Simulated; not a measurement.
# Bi3Na3Mg3, a composed functional: a self-consistent calculation at fixed positions

Program: an electronic-structure code (development build), plane waves with its own PAW datasets. The cell is a known structure type with other elements put in, then strained and with its atoms displaced. It was generated, and needn't be a real material.

## Input

Lengths are in Å, energies in eV and positions fractional. Keys for the starting density, mixing and convergence are left out.

```yaml
crystal:
  lattice:
    - [3.844405, 6.673431, -0.166216]
    - [-3.857186, 6.68081, -0.051433]
    - [-0.070341, -0.077007, 4.560268]
  atoms:
    - { symbol: Bi, position: [0.334871, 0.330526, 0.500429] }
    - { symbol: Bi, position: [0.665919, 0.666591, 0.487904] }
    - { symbol: Bi, position: [0.001441, 0.999619, 0.998624] }
    - { symbol: Na, position: [0.572525, 0.43409, 0.00071] }
    - { symbol: Na, position: [0.433862, 0.00063, 0.001959] }
    - { symbol: Na, position: [0.014101, 0.561783, 0.996734] }
    - { symbol: Mg, position: [0.237899, 0.764746, 0.515083] }
    - { symbol: Mg, position: [0.742183, 0.00563, 0.503201] }
    - { symbol: Mg, position: [0.007745, 0.237862, 0.498251] }
kpoints:
  mp_grid: { grid: [2, 2, 2], shift: [0, 0, 0] }
magnetization:
  spin_polarized: false
scf:
  occupations: { method: fermi_dirac, width: 0.1056 }
hamiltonian:
  pseudopotentials: { kind: paw }
  xc:
    exchange: pbe
    correlation: pbe
    exx: { coeff: 0.346, omega: 0.145 }
basis:
  ecutwfc: 420
```

## Result

The hybrid ran on the mesh above. Its free energy and density were then corrected to a 3×3×4 mesh, by adding the change that a PBE run showed between the two meshes.

- Free energy: -47441.4658 eV per cell, -5271.2740 eV per atom (its zero depends on the PAW datasets)
- Valence electrons: 102
- k-points at the start of the run: 8
- Spin: not polarised

Electrons near each atom are the smooth valence density's integral over a sphere (radii in Å: Bi 1.40, Na 1.40, Mg 1.40). The spheres may overlap, only waves up to 11 Å⁻¹ are summed, and the values aren't ionic charges.

| Atom | Electrons |
|---|---|
| Bi 1 | 13.02 |
| Bi 2 | 13.00 |
| Bi 3 | 13.07 |
| Na 4 | 8.28 |
| Na 5 | 8.29 |
| Na 6 | 8.28 |
| Mg 7 | 8.85 |
| Mg 8 | 8.86 |
| Mg 9 | 8.85 |

Long-wave Fourier components of the smooth valence density, as the integral over the cell of the density times exp(-iG·r), in electrons:

| h k l | d, Å | Re | Im |
|---|---|---|---|
| 0 1 0 | 6.677 | 3.67 | -0.65 |
| 1 1 0 | 6.674 | 2.33 | -0.18 |
| 1 0 0 | 6.661 | 2.22 | -0.94 |
| 0 0 1 | 4.557 | -12.9 | 0.17 |
| 1 2 0 | 3.857 | 14.7 | 3.90 |
| 1 -1 0 | 3.849 | 13.9 | 3.13 |
| 2 1 0 | 3.848 | 15.0 | -3.39 |
| 1 0 -1 | 3.838 | 4.99 | -0.81 |
| 1 1 -1 | 3.823 | 7.31 | -0.87 |
| 0 1 1 | 3.781 | 4.30 | 0.73 |
| 0 1 -1 | 3.747 | 4.60 | -0.22 |
| 1 1 1 | 3.707 | 4.93 | 1.30 |
| 1 0 1 | 3.688 | 6.96 | 0.54 |
| 0 2 0 | 3.338 | 9.04 | -0.20 |

This state isn't known to be the ground state.
